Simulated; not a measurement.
# Nb2Cu4Se8K2, a composed functional: a self-consistent calculation at fixed positions

Program: an electronic-structure code (development build), plane waves with its own PAW datasets. The cell matches entry 1540320 of the Crystallography Open Database, at 1.019 times its volume per atom.

## Input

Lengths are in Å, energies in eV and positions fractional. Keys for the starting density, mixing and convergence are left out.

```yaml
crystal:
  lattice:
    - [-7.692728, 0.0, 0.0]
    - [0.0, 0.0, 5.698354]
    - [0.0, 9.454156, 2.849177]
  atoms:
    - { symbol: Nb, position: [0.75, 0.38882, 0.22198] }
    - { symbol: Nb, position: [0.25, 0.6108, 0.77802] }
    - { symbol: Cu, position: [0.0, 0.47897, 0.0] }
    - { symbol: Cu, position: [0.5, 0.47897, 0.0] }
    - { symbol: Se, position: [0.75, 0.74251, 0.00736] }
    - { symbol: Se, position: [0.25, 0.74987, 0.99264] }
    - { symbol: K, position: [0.75, 0.92936, 0.63428] }
    - { symbol: K, position: [0.25, 0.56364, 0.36572] }
    - { symbol: Se, position: [0.75, 0.53668, 0.42704] }
    - { symbol: Se, position: [0.25, 0.96372, 0.57296] }
    - { symbol: Cu, position: [0.75, 0.89225, 0.2155] }
    - { symbol: Cu, position: [0.25, 0.10775, 0.7845] }
    - { symbol: Se, position: [0.00761, 0.14145, 0.21846] }
    - { symbol: Se, position: [0.99239, 0.35991, 0.78154] }
    - { symbol: Se, position: [0.49239, 0.14145, 0.21846] }
    - { symbol: Se, position: [0.50761, 0.35991, 0.78154] }
kpoints:
  mp_grid: { grid: [3, 4, 2], shift: [0.0, 0.5, 0.0] }
magnetization:
  spin_polarized: false
scf:
  occupations: { method: fermi_dirac, width: 0.0803 }
  lower_state_search: "off"
hamiltonian:
  pseudopotentials: { kind: paw }
  xc: { exchange: r2scan, correlation: pbesol }
basis:
  ecutwfc: 500
```

## Result

- Free energy: -82663.4966 eV per cell, -5166.4685 eV per atom (its zero depends on the PAW datasets)
- Energy extrapolated to zero smearing: -82663.4966 eV per cell
- Valence electrons: 248
- k-points at the start of the run: 8
- Spin: not polarised

Electrons near each atom are the smooth valence density's integral over a sphere (radii in Å: Nb 1.40, Cu 1.40, Se 1.40, K 1.40). The spheres may overlap, only waves up to 11 Å⁻¹ are summed, and the values aren't ionic charges.

| Atom | Electrons |
|---|---|
| Nb 1 | 11.43 |
| Nb 2 | 11.43 |
| Cu 3 | 18.65 |
| Cu 4 | 18.65 |
| Se 5 | 15.21 |
| Se 6 | 15.21 |
| K 7 | 7.81 |
| K 8 | 7.81 |
| Se 9 | 15.16 |
| Se 10 | 15.16 |
| Cu 11 | 18.65 |
| Cu 12 | 18.65 |
| Se 13 | 15.18 |
| Se 14 | 15.18 |
| Se 15 | 15.18 |
| Se 16 | 15.18 |

Long-wave Fourier components of the smooth valence density, as its integral over the cell times exp(-iG·r), in electrons:

| h k l | d, Å | Re | Im |
|---|---|---|---|
| 0 0 1 | 9.454 | 53.1 | 0.00 |
| 1 0 1 | 5.967 | 55.7 | 0.00 |
| 1 0 -1 | 5.967 | -55.7 | 0.00 |
| 0 1 0 | 5.456 | -24.1 | -7.84 |
| 0 1 1 | 5.456 | -24.1 | -7.84 |
| 0 0 2 | 4.727 | -22.9 | 0.00 |
| 1 1 0 | 4.450 | -9.20 | -16.2 |
| 1 1 1 | 4.450 | 9.20 | 16.2 |
| 1 -1 0 | 4.450 | 9.20 | -16.2 |
| 1 -1 -1 | 4.450 | -9.20 | 16.2 |
| 0 1 2 | 4.227 | -38.3 | 17.3 |
| 0 1 -1 | 4.227 | -38.3 | 17.3 |
| 1 0 2 | 4.027 | 13.1 | 0.00 |
| 1 0 -2 | 4.027 | -13.1 | 0.00 |

This state isn't known to be the ground state.
